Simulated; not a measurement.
# Ba2Cu3Br2O4, r2SCAN: a self-consistent calculation at fixed positions

Program: an electronic-structure code (development build), plane waves with its own PAW datasets. The cell is disordered. It was generated, and needn't be a real material.

## Input

Lengths are in Å, energies in eV and positions fractional. Keys for the starting density, mixing and convergence are left out.

```yaml
crystal:
  lattice:
    - [5.932935, 0.672404, 0.924924]
    - [-0.071808, 5.73502, 1.121265]
    - [-0.460091, -0.070248, 7.281067]
  atoms:
    - { symbol: Ba, position: [0.259672, 0.970748, 0.588289] }
    - { symbol: Ba, position: [0.668291, 0.388295, 0.709211] }
    - { symbol: Cu, position: [0.828406, 0.169129, 0.310232] }
    - { symbol: Cu, position: [0.786465, 0.817583, 0.932183] }
    - { symbol: Cu, position: [0.09938, 0.536044, 0.398022] }
    - { symbol: Br, position: [0.222627, 0.743285, 0.039011] }
    - { symbol: Br, position: [0.150103, 0.371101, 0.893512] }
    - { symbol: O, position: [0.209444, 0.241369, 0.206871] }
    - { symbol: O, position: [0.733368, 0.756239, 0.377537] }
    - { symbol: O, position: [0.536318, 0.478253, 0.133536] }
    - { symbol: O, position: [0.454991, 0.005703, 0.099338] }
kpoints:
  mp_grid: { grid: [3, 3, 3], shift: [0.0, 0.0, 0.5] }
magnetization:
  spin_polarized: false
scf:
  occupations: { method: methfessel_paxton, width: 0.1223 }
  lower_state_search: "off"
hamiltonian:
  pseudopotentials: { kind: paw }
  xc: r2scan
basis:
  ecutwfc: 500
```

## Result

- Free energy: -39669.1205 eV per cell, -3606.2837 eV per atom (its zero depends on the PAW datasets)
- Energy extrapolated to zero smearing: -39669.1188 eV per cell
- Valence electrons: 115
- k-points at the start of the run: 14
- Spin: not polarised

Electrons near each atom are the smooth valence density's integral over a sphere (radii in Å: Ba 1.40, Cu 1.40, Br 1.40, O 0.95). The spheres may overlap, only waves up to 11 Å⁻¹ are summed, and the values aren't ionic charges.

| Atom | Electrons |
|---|---|
| Ba 1 | 7.29 |
| Ba 2 | 7.29 |
| Cu 3 | 17.91 |
| Cu 4 | 17.99 |
| Cu 5 | 18.03 |
| Br 6 | 5.95 |
| Br 7 | 6.06 |
| O 8 | 5.34 |
| O 9 | 5.33 |
| O 10 | 5.31 |
| O 11 | 5.25 |

Long-wave Fourier components of the smooth valence density, as its integral over the cell times exp(-iG·r), in electrons:

| h k l | d, Å | Re | Im |
|---|---|---|---|
| 0 0 1 | 7.156 | 3.05 | -23.4 |
| 1 0 0 | 5.980 | 16.8 | 11.5 |
| 0 1 0 | 5.709 | -3.35 | 1.92 |
| 0 1 1 | 4.896 | -2.78 | 14.4 |
| 1 0 1 | 4.751 | -14.0 | -1.58 |
| 1 0 -1 | 4.442 | -12.7 | 16.7 |
| 1 1 0 | 4.383 | -12.0 | 13.0 |
| 0 1 -1 | 4.127 | 24.0 | 9.45 |
| 1 1 1 | 4.086 | -3.41 | -1.32 |
| 1 -1 0 | 3.915 | -2.85 | 15.0 |
| 0 0 2 | 3.578 | 2.43 | 26.4 |
| 1 -1 -1 | 3.547 | 5.94 | -16.4 |
| 1 1 -1 | 3.465 | -11.7 | 8.21 |
| 1 -1 1 | 3.332 | 40.4 | 10.5 |

This state isn't known to be the ground state.
